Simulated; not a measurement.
# Mn2AuO3, a composed functional: a self-consistent calculation at fixed positions

Program: an electronic-structure code (development build), plane waves with its own PAW datasets. The cell is a known structure type with other elements put in, at an estimated volume. It was generated, and needn't be a real material.

## Input

Lengths are in Å, energies in eV and positions fractional. Keys for the starting density, mixing and convergence are left out.

```yaml
crystal:
  lattice:
    - [0.0, 0.0, 3.24057228]
    - [0.0, -3.44651916, 0.0]
    - [5.63227032, 1.72325908, -1.62028614]
  atoms:
    - { symbol: Mn, position: [0.3539, 0.3539, 0.7078], spin: 4.5 }
    - { symbol: Mn, position: [0.6461, 0.6461, 0.2922], spin: 4.5 }
    - { symbol: Au, position: [0.0, 0.0, 0.0] }
    - { symbol: O, position: [0.0, 0.5, 0.0] }
    - { symbol: O, position: [0.1519, 0.1519, 0.3038] }
    - { symbol: O, position: [0.8481, 0.8481, 0.6962] }
kpoints:
  mp_grid: { grid: [4, 3, 2], shift: [0, 0, 0] }
magnetization:
  spin_polarized: true
scf:
  occupations: { method: fermi_dirac }
hamiltonian:
  pseudopotentials: { kind: paw }
  xc:
    exchange: hjs_pbesol
    correlation: pbesol
    exx: { coeff: 0.28, omega: 0.233 }
basis:
  ecutwfc: 420
```

## Result

The hybrid ran on the mesh above. Its free energy and density were then corrected to a 6×6×3 mesh, by adding the change that a PBEsol run showed between the two meshes.

- Free energy: -22485.4272 eV per cell, -3747.5712 eV per atom (its zero depends on the PAW datasets)
- Valence electrons: 67
- k-points at the start of the run: 14
- Spin: collinear
- Total spin moment of the cell: about 9.4 μB

Electrons near each atom are the smooth valence density's integral over a sphere (radii in Å: Mn 1.40, Au 1.40, O 0.95). The spheres may overlap, only waves up to 11 Å⁻¹ are summed, and the values aren't ionic charges. The spin moments are the program's own, from other spheres that don't overlap.

| Atom | Electrons | Spin moment, μB |
|---|---|---|
| Mn 1 | 14.02 | 4.23 |
| Mn 2 | 14.02 | 4.23 |
| Au 3 | 20.80 | 0.08 |
| O 4 | 6.29 | 0.09 |
| O 5 | 5.97 | 0.12 |
| O 6 | 5.97 | 0.12 |

Long-wave Fourier components of the smooth valence density, as its integral over the cell times exp(-iG·r), in electrons:

| h k l | d, Å | Re | Im |
|---|---|---|---|
| 0 0 1 | 5.632 | 11.1 | 0.00 |
| 0 1 0 | 3.296 | 0.06 | 0.00 |
| 0 1 -1 | 3.296 | 0.06 | 0.00 |
| 1 0 0 | 3.114 | 8.85 | 0.00 |
| 1 0 -1 | 3.114 | 8.85 | 0.00 |
| 0 0 2 | 2.816 | -8.61 | 0.00 |
| 0 1 -2 | 2.539 | 15.5 | 0.00 |
| 0 1 1 | 2.539 | 15.5 | 0.00 |
| 1 0 1 | 2.453 | 22.6 | 0.00 |
| 1 0 -2 | 2.453 | 22.6 | 0.00 |
| 1 1 -1 | 2.361 | 30.2 | 0.00 |
| 1 -1 0 | 2.361 | 30.2 | 0.00 |
| 1 1 0 | 2.177 | -1.97 | 0.00 |
| 1 1 -2 | 2.177 | -1.97 | 0.00 |

This state isn't known to be the ground state.
